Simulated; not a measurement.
# Se2Cd4, ωPBEh: a self-consistent calculation at fixed positions

Program: an electronic-structure code (development build), plane waves with its own PAW datasets. The cell is a known structure type with other elements put in, at an estimated volume. It was generated, and needn't be a real material.

## Input

Lengths are in Å, energies in eV and positions fractional. Keys for the starting density, mixing and convergence are left out.

```yaml
crystal:
  lattice:
    - [6.02084, 0.0, 0.0]
    - [-3.01042, 5.214203, 0.0]
    - [0.0, 0.0, 7.865149]
  atoms:
    - { symbol: Se, position: [0.3333, 0.6667, 0.25] }
    - { symbol: Se, position: [0.6666, 0.3333, 0.75] }
    - { symbol: Cd, position: [0.0, 0.0, 0.0] }
    - { symbol: Cd, position: [0.0, 0.0, 0.5] }
    - { symbol: Cd, position: [0.6667, 0.3333, 0.25] }
    - { symbol: Cd, position: [0.3334, 0.6667, 0.75] }
kpoints:
  mp_grid: { grid: [2, 2, 2], shift: [0, 0, 0] }
magnetization:
  spin_polarized: false
scf:
  occupations: { method: fermi_dirac }
hamiltonian:
  pseudopotentials: { kind: paw }
  xc: wpbeh
basis:
  ecutwfc: 420
```

## Result

The hybrid ran on the mesh above. Its free energy and density were then corrected to a 4×4×3 mesh, by adding the change that a PBE run showed between the two meshes.

- Free energy: -43958.1922 eV per cell, -7326.3654 eV per atom (its zero depends on the PAW datasets)
- Valence electrons: 112
- k-points at the start of the run: 6
- Spin: not polarised

Electrons near each atom are the smooth valence density's integral over a sphere (radii in Å: Se 1.40, Cd 1.40). The spheres may overlap, only waves up to 11 Å⁻¹ are summed, and the values aren't ionic charges.

| Atom | Electrons |
|---|---|
| Se 1 | 14.62 |
| Se 2 | 14.62 |
| Cd 3 | 18.47 |
| Cd 4 | 18.47 |
| Cd 5 | 18.36 |
| Cd 6 | 18.36 |

Long-wave Fourier components of the smooth valence density, as its integral over the cell times exp(-iG·r), in electrons:

| h k l | d, Å | Re | Im |
|---|---|---|---|
| 0 1 0 | 5.214 | 3.31 | 0.00 |
| 1 0 0 | 5.214 | 3.30 | 0.00 |
| 1 -1 0 | 5.214 | 3.30 | 0.00 |
| 0 1 1 | 4.346 | -5.17 | 0.00 |
| 0 1 -1 | 4.346 | 5.17 | 0.00 |
| 1 0 1 | 4.346 | 5.17 | -0.02 |
| 1 0 -1 | 4.346 | -5.17 | 0.02 |
| 1 -1 1 | 4.346 | -5.17 | 0.02 |
| 1 -1 -1 | 4.346 | 5.17 | -0.02 |
| 0 0 2 | 3.933 | -24.9 | 0.00 |
| 0 1 2 | 3.140 | 52.6 | 0.00 |
| 0 1 -2 | 3.140 | 52.6 | 0.00 |
| 1 0 2 | 3.140 | 52.6 | 0.00 |
| 1 0 -2 | 3.140 | 52.6 | 0.00 |

This state isn't known to be the ground state.
